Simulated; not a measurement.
# KO2Pr, PBE with spin-orbit coupling: a self-consistent calculation at fixed positions

Program: an electronic-structure code (development build), plane waves with its own PAW datasets. The cell matches entry 1527249 of the Crystallography Open Database, at 1.039 times its volume per atom.

## Input

Lengths are in Å, energies in eV and positions fractional. Keys for the starting density, mixing and convergence are left out.

```yaml
crystal:
  lattice:
    - [1.843544, 3.19311, 0.0]
    - [-1.843544, 3.19311, 0.0]
    - [0.0, -2.128736, 6.297091]
  atoms:
    - { symbol: K, position: [0.0, 0.0, 0.0] }
    - { symbol: O, position: [0.23, 0.23, 0.69] }
    - { symbol: O, position: [0.77, 0.77, 0.31] }
    - { symbol: Pr, position: [0.5, 0.5, 0.5], spin: 2, spin_axis: [-0.6519, 0.71456, -0.25382] }
kpoints:
  mp_grid: { grid: [6, 6, 3], shift: [0.0, 0.0, 0.5] }
magnetization:
  noncollinear: true
  spin_orbit: true
scf:
  occupations: { method: fermi_dirac, width: 0.0167 }
hamiltonian:
  pseudopotentials: { kind: paw_fr }
  xc: pbe
basis:
  ecutwfc: 420
```

## Result

- Free energy: -9619.2323 eV per cell, -2404.8081 eV per atom (its zero depends on the PAW datasets)
- Energy extrapolated to zero smearing: -9619.2312 eV per cell
- Valence electrons: 34
- k-points at the start of the run: 56
- Spin: spinor wavefunctions
- Total spin moment of the cell: about (-0.6, 0.3, -1.7) μB

Electrons near each atom are the smooth valence density's integral over a sphere (radii in Å: K 1.40, O 0.95, Pr 1.40). The spheres may overlap, only waves up to 11 Å⁻¹ are summed, and the values aren't ionic charges. The spin moments are the program's own, under a smooth weight round each atom that overlaps its neighbours', so an atom can show some of a neighbour's spin and they needn't add up to the total.

| Atom | Electrons | Spin moment (x, y, z), μB |
|---|---|---|
| K 1 | 7.87 | 0.00, 0.00, 0.00 |
| O 2 | 5.61 | 0.00, 0.00, 0.00 |
| O 3 | 5.61 | 0.00, 0.00, 0.00 |
| Pr 4 | 10.48 | -0.53, 0.30, -1.55 |

Long-wave Fourier components of the smooth valence density, as its integral over the cell times exp(-iG·r), in electrons:

| h k l | d, Å | Re | Im |
|---|---|---|---|
| 0 0 1 | 6.297 | -7.07 | 0.00 |
| 0 0 2 | 3.148 | 4.42 | 0.00 |
| 0 1 0 | 3.148 | 0.46 | 0.00 |
| 1 0 0 | 3.148 | 0.45 | 0.00 |
| 1 1 -1 | 3.148 | 0.45 | 0.00 |
| 0 1 -1 | 3.025 | 1.90 | 0.00 |
| 1 0 -1 | 3.025 | 1.91 | 0.00 |
| 1 1 0 | 3.025 | 1.91 | 0.00 |
| 0 1 1 | 2.645 | 16.5 | 0.00 |
| 1 0 1 | 2.645 | 16.5 | 0.00 |
| 1 1 -2 | 2.645 | 16.5 | 0.00 |
| 1 1 1 | 2.439 | 4.47 | 0.00 |
| 0 1 -2 | 2.439 | 4.49 | 0.00 |
| 1 0 -2 | 2.439 | 4.46 | 0.00 |

A later search on this cell and these settings reached a state 1.1 meV per atom lower, so the state above isn't the ground state. An open f shell has many self-consistent states, and a run often ends in a higher one.
